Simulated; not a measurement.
# Ir2Sb4, r2SCAN +U: a self-consistent calculation at fixed positions

Program: an electronic-structure code (development build), plane waves with its own PAW datasets. The cell is a known structure type with other elements put in, at an estimated volume. It was generated, and needn't be a real material.

## Input

Lengths are in Å, energies in eV and positions fractional. Keys for the starting density, mixing and convergence are left out.

```yaml
crystal:
  lattice:
    - [5.8706965, 0.0, 0.0]
    - [0.0, 6.71525624, 0.0]
    - [0.0, 0.0, 3.26834477]
  atoms:
    - { symbol: Ir, position: [0.0, 0.0, 0.0] }
    - { symbol: Ir, position: [0.5, 0.5, 0.5] }
    - { symbol: Sb, position: [0.1701, 0.3671, 0.0] }
    - { symbol: Sb, position: [0.8299, 0.6329, 0.0] }
    - { symbol: Sb, position: [0.6701, 0.1329, 0.5] }
    - { symbol: Sb, position: [0.3299, 0.8671, 0.5] }
kpoints:
  mp_grid: { grid: [3, 3, 6], shift: [0.5, 0.5, 0.0] }
magnetization:
  spin_polarized: false
scf:
  occupations: { method: cold, width: 0.0549 }
  lower_state_search: "off"
hamiltonian:
  pseudopotentials: { kind: paw }
  xc: r2scan
  hubbard:
    projectors: all-electron-ortho-atomic
    sites: [{ species: Ir, l: d, u_eff: 3.03 }]
basis:
  ecutwfc: 500
```

## Result

- Free energy: -49891.3699 eV per cell, -8315.2283 eV per atom (its zero depends on the PAW datasets)
- Energy extrapolated to zero smearing: -49891.3692 eV per cell
- Valence electrons: 94
- k-points at the start of the run: 16
- Spin: not polarised

Electrons near each atom are the smooth valence density's integral over a sphere (radii in Å: Ir 1.40, Sb 1.40). The spheres may overlap, only waves up to 11 Å⁻¹ are summed, and the values aren't ionic charges.

| Atom | Electrons |
|---|---|
| Ir 1 | 16.18 |
| Ir 2 | 16.18 |
| Sb 3 | 13.26 |
| Sb 4 | 13.26 |
| Sb 5 | 13.26 |
| Sb 6 | 13.26 |

Eigenvalues of the Hubbard occupation matrices (for one spin):

- Ir 1 5d: 0.65 0.72 0.92 0.93 0.94
- Ir 2 5d: 0.65 0.72 0.92 0.93 0.94

Long-wave Fourier components of the smooth valence density, as the integral over the cell of the density times exp(-iG·r), in electrons:

| h k l | d, Å | Re | Im |
|---|---|---|---|
| 1 1 0 | 4.420 | 11.8 | 0.00 |
| 1 -1 0 | 4.420 | 11.8 | 0.00 |
| 0 2 0 | 3.358 | 18.4 | 0.00 |
| 0 1 1 | 2.939 | -3.75 | 0.00 |
| 0 1 -1 | 2.939 | -3.75 | 0.00 |
| 2 0 0 | 2.935 | 1.00 | 0.00 |
| 1 2 0 | 2.915 | 30.1 | 0.00 |
| 1 -2 0 | 2.915 | -30.1 | 0.00 |
| 1 0 1 | 2.856 | 35.5 | 0.00 |
| 1 0 -1 | 2.856 | 35.5 | 0.00 |
| 2 1 0 | 2.690 | -20.2 | 0.00 |
| 2 -1 0 | 2.690 | 20.2 | 0.00 |
| 1 1 1 | 2.628 | -20.5 | 0.00 |
| 1 1 -1 | 2.628 | -20.5 | 0.00 |

This state isn't known to be the ground state.
